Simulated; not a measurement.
# Ba2Mn2Ge4O16, PBE +U: a self-consistent calculation at fixed positions

Program: an electronic-structure code (development build), plane waves with its own PAW datasets. The cell is a known structure type with other elements put in, at an estimated volume. It was generated, and needn't be a real material.

## Input

Lengths are in Å, energies in eV and positions fractional. Keys for the starting density, mixing and convergence are left out.

```yaml
crystal:
  lattice:
    - [4.62391, 2.561417, -7.684642]
    - [4.010881, -2.561417, 0.0]
    - [3.397852, 2.561417, 7.684642]
  atoms:
    - { symbol: Ba, position: [0.0, 0.0, 0.0] }
    - { symbol: Ba, position: [0.5, 0.0, 0.5] }
    - { symbol: Mn, position: [0.25, 0.0, 0.75], spin: 4.5 }
    - { symbol: Mn, position: [0.75, 0.0, 0.25], spin: 4.5 }
    - { symbol: Ge, position: [0.16857, 0.62946, 0.46089] }
    - { symbol: Ge, position: [0.66857, 0.62946, 0.96089] }
    - { symbol: Ge, position: [0.33143, 0.37054, 0.03911] }
    - { symbol: Ge, position: [0.83143, 0.37054, 0.53911] }
    - { symbol: O, position: [0.2249, 0.281, 0.5361] }
    - { symbol: O, position: [0.7249, 0.281, 0.0361] }
    - { symbol: O, position: [0.0151, 0.239, 0.7039] }
    - { symbol: O, position: [0.5151, 0.239, 0.2039] }
    - { symbol: O, position: [0.2751, 0.719, 0.9639] }
    - { symbol: O, position: [0.7751, 0.719, 0.4639] }
    - { symbol: O, position: [0.4849, 0.761, 0.7961] }
    - { symbol: O, position: [0.9849, 0.761, 0.2961] }
    - { symbol: O, position: [0.1597, 0.7602, 0.6005] }
    - { symbol: O, position: [0.6597, 0.7602, 0.1005] }
    - { symbol: O, position: [0.3403, 0.2398, 0.8995] }
    - { symbol: O, position: [0.8403, 0.2398, 0.3995] }
    - { symbol: O, position: [0.2855, 0.6872, 0.4017] }
    - { symbol: O, position: [0.7855, 0.6872, 0.9017] }
    - { symbol: O, position: [0.2145, 0.3128, 0.0983] }
    - { symbol: O, position: [0.7145, 0.3128, 0.5983] }
kpoints:
  mp_grid: { grid: [3, 4, 3], shift: [0.0, 0.0, 0.0] }
magnetization:
  spin_polarized: true
scf:
  occupations: { method: fermi_dirac }
hamiltonian:
  pseudopotentials: { kind: paw }
  xc: pbe
  hubbard:
    sites: [{ species: Mn, l: d, u_eff: 3.02 }]
    projectors: all-electron-ortho-atomic
basis:
  ecutwfc: 420
```

## Result

- Free energy: -45921.5135 eV per cell, -1913.3964 eV per atom (its zero depends on the PAW datasets)
- Energy extrapolated to zero smearing: -45921.2689 eV per cell
- Valence electrons: 202
- k-points at the start of the run: 19
- Spin: collinear

Electrons near each atom are the smooth valence density's integral over a sphere (radii in Å: Ba 1.40, Mn 1.40, Ge 1.40, O 0.95). The spheres may overlap, only waves up to 11 Å⁻¹ are summed, and the values aren't ionic charges. The spin moments are the program's own, from other spheres that don't overlap.

| Atom | Electrons | Spin moment, μB |
|---|---|---|
| Ba 1 | 7.34 | 0.00 |
| Ba 2 | 7.34 | 0.00 |
| Mn 3 | 15.01 | 2.82 |
| Mn 4 | 15.01 | 2.82 |
| Ge 5 | 19.51 | -0.01 |
| Ge 6 | 19.51 | -0.01 |
| Ge 7 | 19.51 | -0.01 |
| Ge 8 | 19.51 | -0.01 |
| O 9 | 5.96 | -0.17 |
| O 10 | 5.96 | -0.17 |
| O 11 | 5.96 | -0.17 |
| O 12 | 5.96 | -0.17 |
| O 13 | 5.96 | -0.17 |
| O 14 | 5.96 | -0.17 |
| O 15 | 5.96 | -0.17 |
| O 16 | 5.96 | -0.17 |
| O 17 | 5.96 | -0.27 |
| O 18 | 5.96 | -0.27 |
| O 19 | 5.96 | -0.27 |
| O 20 | 5.96 | -0.27 |
| O 21 | 5.99 | -0.20 |
| O 22 | 5.99 | -0.20 |
| O 23 | 5.99 | -0.20 |
| O 24 | 5.99 | -0.20 |

Long-wave Fourier components of the smooth valence density, as its integral over the cell times exp(-iG·r), in electrons:

| h k l | d, Å | Re | Im |
|---|---|---|---|
| 1 0 -1 | 7.685 | -46.4 | 0.00 |
| 0 1 0 | 4.314 | -4.84 | 0.00 |
| 1 0 1 | 4.314 | -4.84 | 0.00 |
| 1 1 1 | 3.998 | 36.1 | 0.00 |
| 2 0 -2 | 3.842 | -16.0 | 0.00 |
| 2 0 0 | 3.832 | -61.6 | 0.00 |
| 1 1 -1 | 3.832 | -61.6 | 0.00 |
| 1 -1 -1 | 3.694 | 38.0 | 0.00 |
| 0 0 2 | 3.694 | 38.0 | 0.00 |
| 2 1 0 | 3.668 | 39.5 | 0.00 |
| 0 1 2 | 3.437 | -75.8 | 0.00 |
| 3 0 -1 | 2.932 | 59.8 | 0.00 |
| 2 1 -2 | 2.932 | 59.8 | 0.00 |
| 3 1 -1 | 2.888 | -22.1 | 0.00 |

This state isn't known to be the ground state.
